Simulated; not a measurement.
# RhLiO2, PBE with spin-orbit coupling: a self-consistent calculation at fixed positions

Program: an electronic-structure code (development build), plane waves with its own PAW datasets. The cell is strained, with displaced atoms. It was generated, and needn't be a real material.

## Input

Lengths are in Å, energies in eV and positions fractional. Keys for the starting density, mixing and convergence are left out.

```yaml
crystal:
  lattice:
    - [3.022521, -0.005425, -0.012681]
    - [-1.515959, 2.551259, 0.022653]
    - [-1.532841, 0.881959, 4.778436]
  atoms:
    - { symbol: Rh, position: [0.021155, 0.000341, 0.997936], spin: 1, spin_axis: [-0.30084, 0.1731, 0.93783] }
    - { symbol: Li, position: [0.532302, 0.505763, 0.509595] }
    - { symbol: O, position: [0.259836, 0.750789, 0.745444] }
    - { symbol: O, position: [0.7596, 0.269008, 0.239241] }
kpoints:
  mp_grid: { grid: [7, 7, 4], shift: [0.0, 0.0, 0.0] }
magnetization:
  noncollinear: true
  spin_orbit: true
scf:
  occupations: { method: fermi_dirac }
hamiltonian:
  pseudopotentials: { kind: paw_fr }
  xc: pbe
basis:
  ecutwfc: 420
```

## Result

- Free energy: -7744.0246 eV per cell, -1936.0062 eV per atom (its zero depends on the PAW datasets)
- Energy extrapolated to zero smearing: -7744.0241 eV per cell
- Valence electrons: 32
- k-points at the start of the run: 196
- Spin: spinor wavefunctions, with every site's spin moment under 0.01 μB

Electrons near each atom are the smooth valence density's integral over a sphere (radii in Å: Rh 1.40, Li 1.40, O 0.95). The spheres may overlap, only waves up to 11 Å⁻¹ are summed, and the values aren't ionic charges.

| Atom | Electrons |
|---|---|
| Rh 1 | 16.61 |
| Li 2 | 3.41 |
| O 3 | 5.68 |
| O 4 | 5.68 |

Long-wave Fourier components of the smooth valence density, as the integral over the cell of the density times exp(-iG·r), in electrons:

| h k l | d, Å | Re | Im |
|---|---|---|---|
| 0 0 1 | 4.766 | 11.7 | 0.34 |
| 1 -1 -1 | 2.568 | 7.73 | -1.13 |
| 1 0 0 | 2.554 | 7.42 | -0.87 |
| 0 1 0 | 2.503 | 6.86 | 0.07 |
| 1 0 -1 | 2.440 | 2.77 | -0.69 |
| 1 -1 0 | 2.436 | 2.74 | -1.44 |
| 0 1 1 | 2.410 | 2.79 | 0.04 |
| 0 0 2 | 2.383 | 2.84 | -0.70 |
| 1 -1 -2 | 2.118 | 15.1 | -1.82 |
| 1 0 1 | 2.100 | 15.0 | -1.35 |
| 0 1 -1 | 2.063 | 14.7 | -0.75 |
| 1 0 -2 | 1.923 | 4.64 | -0.85 |
| 0 1 2 | 1.915 | 5.00 | 0.38 |
| 1 -1 1 | 1.912 | 4.43 | -0.43 |

This state isn't known to be the ground state.
